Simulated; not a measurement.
# Bi2MgIO4, a composed functional: a self-consistent calculation at fixed positions

Program: an electronic-structure code (development build), plane waves with its own PAW datasets. The cell is a known structure type with other elements put in, then strained and with its atoms displaced. It was generated, and needn't be a real material.

## Input

Lengths are in Å, energies in eV and positions fractional. Keys for the starting density, mixing and convergence are left out.

```yaml
crystal:
  lattice:
    - [3.76252, -0.016967, 0.027977]
    - [-0.016967, 3.829128, 0.000613]
    - [0.068562, 0.001501, 9.255843]
  atoms:
    - { symbol: Bi, position: [0.482281, 0.512473, 0.752319] }
    - { symbol: Bi, position: [0.501586, 0.473738, 0.264688] }
    - { symbol: Mg, position: [0.005765, 0.982828, 0.999334] }
    - { symbol: I, position: [0.006072, 0.000427, 0.494415] }
    - { symbol: O, position: [0.486444, 0.998215, 0.866932] }
    - { symbol: O, position: [0.97882, 0.48989, 0.859974] }
    - { symbol: O, position: [0.514913, 0.005645, 0.147512] }
    - { symbol: O, position: [0.068908, 0.526527, 0.130201] }
kpoints:
  mp_grid: { grid: [5, 5, 2], shift: [0.0, 0.0, 0.5] }
magnetization:
  spin_polarized: false
scf:
  occupations: { method: gaussian, width: 0.0103 }
  lower_state_search: "off"
hamiltonian:
  pseudopotentials: { kind: paw }
  xc: { exchange: rpbe, correlation: pbe }
basis:
  ecutwfc: 420
```

## Result

- Free energy: -36549.0772 eV per cell, -4568.6347 eV per atom (its zero depends on the PAW datasets)
- Energy extrapolated to zero smearing: -36549.0770 eV per cell
- Valence electrons: 81
- k-points at the start of the run: 25
- Spin: not polarised

Electrons near each atom are the smooth valence density's integral over a sphere (radii in Å: Bi 1.40, Mg 1.40, I 1.40, O 0.95). The spheres may overlap, only waves up to 11 Å⁻¹ are summed, and the values aren't ionic charges.

| Atom | Electrons |
|---|---|
| Bi 1 | 12.89 |
| Bi 2 | 12.86 |
| Mg 3 | 9.07 |
| I 4 | 15.15 |
| O 5 | 5.69 |
| O 6 | 5.70 |
| O 7 | 5.65 |
| O 8 | 5.65 |

Long-wave Fourier components of the smooth valence density, as its integral over the cell times exp(-iG·r), in electrons:

| h k l | d, Å | Re | Im |
|---|---|---|---|
| 0 0 1 | 9.255 | 7.65 | -0.57 |
| 0 0 2 | 4.628 | -3.47 | 3.43 |
| 0 1 0 | 3.829 | 0.79 | 0.38 |
| 1 0 0 | 3.762 | 0.22 | -3.10 |
| 0 1 1 | 3.539 | -4.86 | 0.26 |
| 0 1 -1 | 3.538 | -1.82 | 2.32 |
| 1 0 1 | 3.503 | -3.33 | -0.45 |
| 1 0 -1 | 3.467 | -2.83 | -1.29 |
| 0 0 3 | 3.085 | -16.8 | -0.94 |
| 0 1 2 | 2.951 | 32.5 | 0.75 |
| 0 1 -2 | 2.949 | 30.5 | 2.04 |
| 1 0 2 | 2.941 | 31.0 | -0.68 |
| 1 0 -2 | 2.898 | 33.9 | 0.73 |
| 1 -1 0 | 2.696 | 13.0 | -0.48 |

This state isn't known to be the ground state.
